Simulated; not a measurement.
# H2Hf, r2SCAN: a self-consistent calculation at fixed positions

Program: an electronic-structure code (development build), plane waves with its own PAW datasets. The cell matches entry 2310961 of the Crystallography Open Database, at 1.023 times its volume per atom.

## Input

Lengths are in Å, energies in eV and positions fractional. Keys for the starting density, mixing and convergence are left out.

```yaml
crystal:
  lattice:
    - [-1.752403, 1.752403, 2.197306]
    - [1.752403, -1.752403, 2.197306]
    - [1.752403, 1.752403, -2.197306]
  atoms:
    - { symbol: H, position: [0.75, 0.25, 0.5] }
    - { symbol: H, position: [0.25, 0.75, 0.5] }
    - { symbol: Hf, position: [0.0, 0.0, 0.0] }
kpoints:
  mp_grid: { grid: [7, 7, 7], shift: [0.0, 0.0, 0.0] }
magnetization:
  spin_polarized: false
scf:
  occupations: { method: fermi_dirac }
  lower_state_search: "off"
hamiltonian:
  pseudopotentials: { kind: paw }
  xc: r2scan
basis:
  ecutwfc: 500
```

## Result

- Free energy: -15766.5421 eV per cell, -5255.5140 eV per atom (its zero depends on the PAW datasets)
- Energy extrapolated to zero smearing: -15766.5324 eV per cell
- Valence electrons: 28
- k-points at the start of the run: 40
- Spin: not polarised

Electrons near each atom are the smooth valence density's integral over a sphere (radii in Å: H 0.66, Hf 1.40). The spheres may overlap, only waves up to 11 Å⁻¹ are summed, and the values aren't ionic charges.

| Atom | Electrons |
|---|---|
| H 1 | 0.74 |
| H 2 | 0.74 |
| Hf 3 | 24.06 |

Long-wave Fourier components of the smooth valence density, as its integral over the cell times exp(-iG·r), in electrons:

| h k l | d, Å | Re | Im |
|---|---|---|---|
| 0 1 0 | 2.740 | 16.3 | 0.00 |
| 0 1 -1 | 2.740 | 16.3 | 0.00 |
| 1 0 0 | 2.740 | 16.3 | 0.00 |
| 1 0 -1 | 2.740 | 16.3 | 0.00 |
| 0 0 1 | 2.478 | 13.9 | 0.00 |
| 1 -1 0 | 2.478 | 13.9 | 0.00 |
| 1 1 -1 | 2.197 | 12.4 | 0.00 |
| 1 -1 1 | 1.752 | 11.0 | 0.00 |
| 1 -1 -1 | 1.752 | 11.0 | 0.00 |
| 0 2 -1 | 1.644 | 9.98 | 0.00 |
| 1 1 0 | 1.644 | 9.98 | 0.00 |
| 1 1 -2 | 1.644 | 9.98 | 0.00 |
| 2 0 -1 | 1.644 | 9.98 | 0.00 |
| 0 1 1 | 1.476 | 7.60 | 0.00 |

This state isn't known to be the ground state.
